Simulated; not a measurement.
# Ce6Sn3B2Br3, PBE: a self-consistent calculation at fixed positions

Program: an electronic-structure code (development build), plane waves with its own PAW datasets. The cell is disordered. It was generated, and needn't be a real material.

## Input

Lengths are in Å, energies in eV and positions fractional. Keys for the starting density, mixing and convergence are left out.

```yaml
crystal:
  lattice:
    - [7.985341, -0.109284, 0.368256]
    - [0.221108, 6.937238, -0.344199]
    - [-3.01578, 0.730697, 7.270881]
  atoms:
    - { symbol: Ce, position: [0.120269, 0.880811, 0.833608] }
    - { symbol: Ce, position: [0.774511, 0.660176, 0.470449] }
    - { symbol: Ce, position: [0.108564, 0.866706, 0.303501] }
    - { symbol: Ce, position: [0.720296, 0.724275, 0.912658] }
    - { symbol: Sn, position: [0.751595, 0.127306, 0.108909] }
    - { symbol: B, position: [0.269674, 0.336137, 0.513632] }
    - { symbol: B, position: [0.469215, 0.965157, 0.079935] }
    - { symbol: Br, position: [0.869389, 0.246777, 0.750407] }
    - { symbol: Br, position: [0.404325, 0.977095, 0.656741] }
    - { symbol: Br, position: [0.405201, 0.651657, 0.164162] }
    - { symbol: Ce, position: [0.550253, 0.202036, 0.390909] }
    - { symbol: Ce, position: [0.087867, 0.384657, 0.13272] }
    - { symbol: Sn, position: [0.544987, 0.31779, 0.781925] }
    - { symbol: Sn, position: [0.188492, 0.431705, 0.773546] }
kpoints:
  mp_grid: { grid: [3, 3, 3], shift: [0.5, 0.0, 0.5] }
magnetization:
  spin_polarized: false
scf:
  occupations: { method: fermi_dirac }
  lower_state_search: "off"
hamiltonian:
  pseudopotentials: { kind: paw }
  xc: pbe
basis:
  ecutwfc: 420
```

## Result

- Free energy: -66185.0513 eV per cell, -4727.5037 eV per atom (its zero depends on the PAW datasets)
- Energy extrapolated to zero smearing: -66184.1784 eV per cell
- Valence electrons: 141
- k-points at the start of the run: 14
- Spin: not polarised

Electrons near each atom are the smooth valence density's integral over a sphere (radii in Å: Ce 1.40, Sn 1.40, B 1.15, Br 1.40). The spheres may overlap, only waves up to 11 Å⁻¹ are summed, and the values aren't ionic charges.

| Atom | Electrons |
|---|---|
| Ce 1 | 9.31 |
| Ce 2 | 9.30 |
| Ce 3 | 9.30 |
| Ce 4 | 9.32 |
| Sn 5 | 12.37 |
| B 6 | 2.34 |
| B 7 | 2.33 |
| Br 8 | 6.18 |
| Br 9 | 6.17 |
| Br 10 | 6.12 |
| Ce 11 | 9.34 |
| Ce 12 | 9.34 |
| Sn 13 | 12.38 |
| Sn 14 | 12.30 |

Long-wave Fourier components of the smooth valence density, as its integral over the cell times exp(-iG·r), in electrons:

| h k l | d, Å | Re | Im |
|---|---|---|---|
| 1 0 0 | 7.515 | -2.12 | 3.28 |
| 0 0 1 | 7.428 | 13.1 | 10.4 |
| 0 1 0 | 6.942 | -1.55 | -11.3 |
| 1 0 -1 | 6.506 | 0.88 | 6.88 |
| 0 1 1 | 5.183 | 7.76 | -12.5 |
| 1 1 0 | 5.176 | 1.13 | 18.3 |
| 1 -1 0 | 5.026 | -5.87 | -5.12 |
| 0 1 -1 | 4.968 | -5.73 | 9.45 |
| 1 -1 -1 | 4.776 | -11.3 | 13.5 |
| 1 1 -1 | 4.720 | 8.30 | 6.47 |
| 1 0 1 | 4.562 | 11.9 | -1.05 |
| 2 0 -1 | 3.937 | -8.18 | -5.64 |
| 1 0 -2 | 3.899 | -3.29 | 20.2 |
| 1 1 1 | 3.892 | 5.23 | -3.90 |

This state isn't known to be the ground state.
